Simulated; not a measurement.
# Cl4, LDA: a self-consistent calculation at fixed positions

Program: an electronic-structure code (development build), plane waves with its own PAW datasets. The system is an isolated atom, molecule or cluster in a periodic box.

## Input

Lengths are in Å, energies in eV and positions fractional. Keys for the starting density, mixing and convergence are left out.

```yaml
crystal:
  lattice:
    - [12.822069, 0.0, 0.0]
    - [0.0, 14.540271, 0.0]
    - [0.0, 0.0, 14.281402]
  atoms:
    - { symbol: Cl, position: [0.498992313, 0.490769664, 0.47968695] }
    - { symbol: Cl, position: [0.500897045, 0.389466161, 0.396525761] }
    - { symbol: Cl, position: [0.441655981, 0.610533839, 0.440170939] }
    - { symbol: Cl, position: [0.558344019, 0.480534008, 0.603474239] }
kpoints:
  mp_grid: { grid: [1, 1, 1], shift: [0.0, 0.0, 0.0] }
magnetization:
  spin_polarized: false
scf:
  occupations: { method: fermi_dirac }
  lower_state_search: "off"
hamiltonian:
  pseudopotentials: { kind: paw }
  xc: lda
basis:
  ecutwfc: 420
```

## Result

- Free energy: -4172.6009 eV per cell, -1043.1502 eV per atom (its zero depends on the PAW datasets)
- Energy extrapolated to zero smearing: -4172.6009 eV per cell
- Valence electrons: 28
- k-points at the start of the run: 1
- Spin: not polarised

Electrons near each atom are the smooth valence density's integral over a sphere (radii in Å: Cl 1.28). The spheres may overlap, only waves up to 11 Å⁻¹ are summed, and the values aren't ionic charges.

| Atom | Electrons |
|---|---|
| Cl 1 | 6.97 |
| Cl 2 | 6.41 |
| Cl 3 | 6.32 |
| Cl 4 | 6.36 |

Long-wave Fourier components of the smooth valence density, as its integral over the cell times exp(-iG·r), in electrons:

| h k l | d, Å | Re | Im |
|---|---|---|---|
| 0 1 0 | 14.540 | -23.9 | -1.17 |
| 0 0 1 | 14.281 | -23.8 | -3.34 |
| 1 0 0 | 12.822 | -25.9 | -0.02 |
| 0 1 1 | 10.189 | 19.8 | 2.19 |
| 0 1 -1 | 10.189 | 20.9 | -1.37 |
| 1 1 0 | 9.617 | 24.0 | 0.85 |
| 1 -1 0 | 9.617 | 20.3 | -1.86 |
| 1 0 1 | 9.541 | 19.8 | 3.64 |
| 1 0 -1 | 9.541 | 24.3 | -2.97 |
| 1 1 1 | 7.977 | -17.8 | -2.68 |
| 1 1 -1 | 7.977 | -23.1 | 1.76 |
| 1 -1 1 | 7.977 | -15.9 | -0.71 |
| 1 -1 -1 | 7.977 | -18.6 | 2.22 |
| 0 2 0 | 7.270 | 14.2 | 2.14 |

This state isn't known to be the ground state.
